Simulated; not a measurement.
# IrCa7O8, PBE +U: a self-consistent calculation at fixed positions

Program: an electronic-structure code (development build), plane waves with its own PAW datasets. The cell is a crystal's, with a point defect. It was generated, and needn't be a real material.

## Input

Lengths are in Å, energies in eV and positions fractional. Keys for the starting density, mixing and convergence are left out.

```yaml
crystal:
  lattice:
    - [0.0, 4.78060177, 4.78060177]
    - [4.78060177, 0.0, 4.78060177]
    - [4.78060177, 4.78060177, 0.0]
  atoms:
    - { symbol: Ir, position: [0.0, 0.0, 0.0], spin: 5.0 }
    - { symbol: Ca, position: [0.0, 0.0, 0.5] }
    - { symbol: Ca, position: [0.0, 0.5, 0.0] }
    - { symbol: Ca, position: [0.0, 0.5, 0.5] }
    - { symbol: Ca, position: [0.5, 0.0, 0.0] }
    - { symbol: Ca, position: [0.5, 0.0, 0.5] }
    - { symbol: Ca, position: [0.5, 0.5, 0.0] }
    - { symbol: Ca, position: [0.5, 0.5, 0.5] }
    - { symbol: O, position: [0.25, 0.25, 0.25] }
    - { symbol: O, position: [0.246737525, 0.246737525, 0.753262475] }
    - { symbol: O, position: [0.246737525, 0.753262475, 0.246737525] }
    - { symbol: O, position: [0.246737525, 0.753262475, 0.753262475] }
    - { symbol: O, position: [0.753262475, 0.246737525, 0.246737525] }
    - { symbol: O, position: [0.753262475, 0.246737525, 0.753262475] }
    - { symbol: O, position: [0.753262475, 0.753262475, 0.246737525] }
    - { symbol: O, position: [0.75, 0.75, 0.75] }
kpoints:
  mp_grid: { grid: [3, 3, 3], shift: [0.0, 0.0, 0.0] }
magnetization:
  spin_polarized: true
scf:
  occupations: { method: fermi_dirac }
hamiltonian:
  pseudopotentials: { kind: paw }
  xc: pbe
  hubbard:
    projectors: all-electron-ortho-atomic
    sites: [{ species: Ir, l: d, u_eff: 5.13 }]
basis:
  ecutwfc: 420
total_charge: 2
```

## Result

- Free energy: -29229.4341 eV per cell, -1826.8396 eV per atom (its zero depends on the PAW datasets)
- Energy extrapolated to zero smearing: -29229.3153 eV per cell
- Valence electrons: 133
- k-points at the start of the run: 4
- Spin: collinear, with every site's spin moment under 0.01 μB

Electrons near each atom are the smooth valence density's integral over a sphere (radii in Å: Ir 1.40, Ca 1.40, O 0.95). The spheres may overlap, only waves up to 11 Å⁻¹ are summed, and the values aren't ionic charges.

| Atom | Electrons |
|---|---|
| Ir 1 | 15.28 |
| Ca 2 | 8.61 |
| Ca 3 | 8.61 |
| Ca 4 | 8.61 |
| Ca 5 | 8.61 |
| Ca 6 | 8.61 |
| Ca 7 | 8.61 |
| Ca 8 | 8.52 |
| O 9 | 5.61 |
| O 10 | 5.58 |
| O 11 | 5.58 |
| O 12 | 5.58 |
| O 13 | 5.58 |
| O 14 | 5.58 |
| O 15 | 5.58 |
| O 16 | 5.61 |

Eigenvalues of the Hubbard occupation matrices (spin up; spin down):

- Ir 1 5d: 0.37 0.37 0.98 0.98 0.98; 0.37 0.37 0.98 0.98 0.98

Long-wave Fourier components of the smooth valence density, as its integral over the cell times exp(-iG·r), in electrons:

| h k l | d, Å | Re | Im |
|---|---|---|---|
| 0 0 1 | 5.520 | 6.85 | 0.00 |
| 0 1 0 | 5.520 | 6.85 | 0.00 |
| 1 0 0 | 5.520 | 6.85 | 0.00 |
| 1 1 1 | 5.520 | 6.85 | 0.00 |
| 0 1 1 | 4.781 | 5.57 | 0.00 |
| 1 0 1 | 4.781 | 5.57 | 0.00 |
| 1 1 0 | 4.781 | 5.57 | 0.00 |
| 1 2 1 | 3.380 | 4.67 | 0.00 |
| 2 1 1 | 3.380 | 4.67 | 0.00 |
| 0 1 -1 | 3.380 | 4.67 | 0.00 |
| 1 0 -1 | 3.380 | 4.67 | 0.00 |
| 1 1 2 | 3.380 | 4.67 | 0.00 |
| 1 -1 0 | 3.380 | 4.67 | 0.00 |
| 0 1 2 | 2.883 | 3.77 | 0.00 |

This state isn't known to be the ground state.
